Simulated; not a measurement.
# CrO3K, r2SCAN: a self-consistent calculation at fixed positions

Program: an electronic-structure code (development build), plane waves with its own PAW datasets. The cell is a known structure type with other elements put in, at an estimated volume. It was generated, and needn't be a real material.

## Input

Lengths are in Å, energies in eV and positions fractional. Keys for the starting density, mixing and convergence are left out.

```yaml
crystal:
  lattice:
    - [3.78134273, 0.0, 0.0]
    - [0.0, 3.78134273, 0.0]
    - [0.0, 0.0, 3.78134273]
  atoms:
    - { symbol: Cr, position: [0.0, 0.0, 0.0] }
    - { symbol: O, position: [0.5, 0.0, 0.0] }
    - { symbol: O, position: [0.0, 0.5, 0.0] }
    - { symbol: O, position: [0.0, 0.0, 0.5] }
    - { symbol: K, position: [0.5, 0.5, 0.5] }
kpoints:
  mp_grid: { grid: [5, 5, 5], shift: [0.5, 0.5, 0.5] }
magnetization:
  spin_polarized: false
scf:
  occupations: { method: gaussian, width: 0.0905 }
hamiltonian:
  pseudopotentials: { kind: paw }
  xc: r2scan
basis:
  ecutwfc: 500
```

## Result

- Free energy: -6632.1351 eV per cell, -1326.4270 eV per atom (its zero depends on the PAW datasets)
- Energy extrapolated to zero smearing: -6632.1323 eV per cell
- Valence electrons: 41
- k-points at the start of the run: 10
- Spin: not polarised

Electrons near each atom are the smooth valence density's integral over a sphere (radii in Å: Cr 1.40, O 0.95, K 1.40). The spheres may overlap, only waves up to 11 Å⁻¹ are summed, and the values aren't ionic charges.

| Atom | Electrons |
|---|---|
| Cr 1 | 14.76 |
| O 2 | 5.68 |
| O 3 | 5.68 |
| O 4 | 5.68 |
| K 5 | 8.00 |

Long-wave Fourier components of the smooth valence density, as its integral over the cell times exp(-iG·r), in electrons:

| h k l | d, Å | Re | Im |
|---|---|---|---|
| 0 0 1 | 3.781 | 9.30 | 0.00 |
| 0 1 0 | 3.781 | 9.30 | 0.00 |
| 1 0 0 | 3.781 | 9.30 | 0.00 |
| 0 1 1 | 2.674 | 8.79 | 0.00 |
| 0 1 -1 | 2.674 | 8.79 | 0.00 |
| 1 0 1 | 2.674 | 8.79 | 0.00 |
| 1 0 -1 | 2.674 | 8.79 | 0.00 |
| 1 1 0 | 2.674 | 8.79 | 0.00 |
| 1 -1 0 | 2.674 | 8.79 | 0.00 |
| 1 1 1 | 2.183 | -6.45 | 0.00 |
| 1 1 -1 | 2.183 | -6.45 | 0.00 |
| 1 -1 1 | 2.183 | -6.45 | 0.00 |
| 1 -1 -1 | 2.183 | -6.45 | 0.00 |
| 0 0 2 | 1.891 | 17.0 | 0.00 |

This state isn't known to be the ground state.
